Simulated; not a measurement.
# S2Ta, a composed functional: a self-consistent calculation at fixed positions

Program: an electronic-structure code (development build), plane waves with its own PAW datasets. The cell is a known structure type with other elements put in, then strained and with its atoms displaced. It was generated, and needn't be a real material.

## Input

Lengths are in Å, energies in eV and positions fractional. Keys for the starting density, mixing and convergence are left out.

```yaml
crystal:
  lattice:
    - [-0.014801, -0.025825, 4.152939]
    - [3.206025, -0.022103, -0.011309]
    - [1.578369, 4.623385, -2.110733]
  atoms:
    - { symbol: S, position: [0.355032, 0.681299, 0.696508] }
    - { symbol: S, position: [0.666532, 0.358619, 0.315895] }
    - { symbol: Ta, position: [0.010087, 0.003076, 0.977419] }
kpoints:
  mp_grid: { grid: [5, 6, 4], shift: [0.5, 0.5, 0.5] }
magnetization:
  spin_polarized: false
scf:
  occupations: { method: fermi_dirac }
  lower_state_search: "off"
hamiltonian:
  pseudopotentials: { kind: paw }
  xc:
    exchange: { pbe: { weight: 1.0, kappa: 0.638, mu: 0.2445 } }
    correlation: { pbe: { weight: 1.0, beta: 0.0864 } }
basis:
  ecutwfc: 420
```

## Result

- Free energy: -11754.3609 eV per cell, -3918.1203 eV per atom (its zero depends on the PAW datasets)
- Energy extrapolated to zero smearing: -11754.3276 eV per cell
- Valence electrons: 25
- k-points at the start of the run: 60
- Spin: not polarised

Electrons near each atom are the smooth valence density's integral over a sphere (radii in Å: S 1.32, Ta 1.40). The spheres may overlap, only waves up to 11 Å⁻¹ are summed, and the values aren't ionic charges.

| Atom | Electrons |
|---|---|
| S 1 | 5.12 |
| S 2 | 5.07 |
| Ta 3 | 10.60 |

Long-wave Fourier components of the smooth valence density, as its integral over the cell times exp(-iG·r), in electrons:

| h k l | d, Å | Re | Im |
|---|---|---|---|
| 0 0 1 | 4.621 | 6.09 | 1.44 |
| 1 0 -1 | 3.806 | 3.88 | -1.56 |
| 1 0 0 | 3.770 | 4.08 | -0.25 |
| 0 1 0 | 3.042 | 3.65 | 0.24 |
| 0 1 1 | 3.016 | 3.23 | 1.31 |
| 1 -1 -1 | 2.546 | 8.58 | -0.62 |
| 1 1 0 | 2.529 | 8.48 | -1.10 |
| 1 0 -2 | 2.489 | 8.15 | -1.73 |
| 1 0 1 | 2.459 | 8.23 | 0.07 |
| 0 0 2 | 2.311 | 2.27 | 1.47 |
| 0 1 -1 | 2.237 | 6.56 | -0.90 |
| 1 1 -1 | 2.236 | 3.09 | -0.81 |
| 1 -1 0 | 2.233 | 3.16 | -0.23 |
| 1 -1 -2 | 2.227 | 3.14 | -1.49 |

This state isn't known to be the ground state.
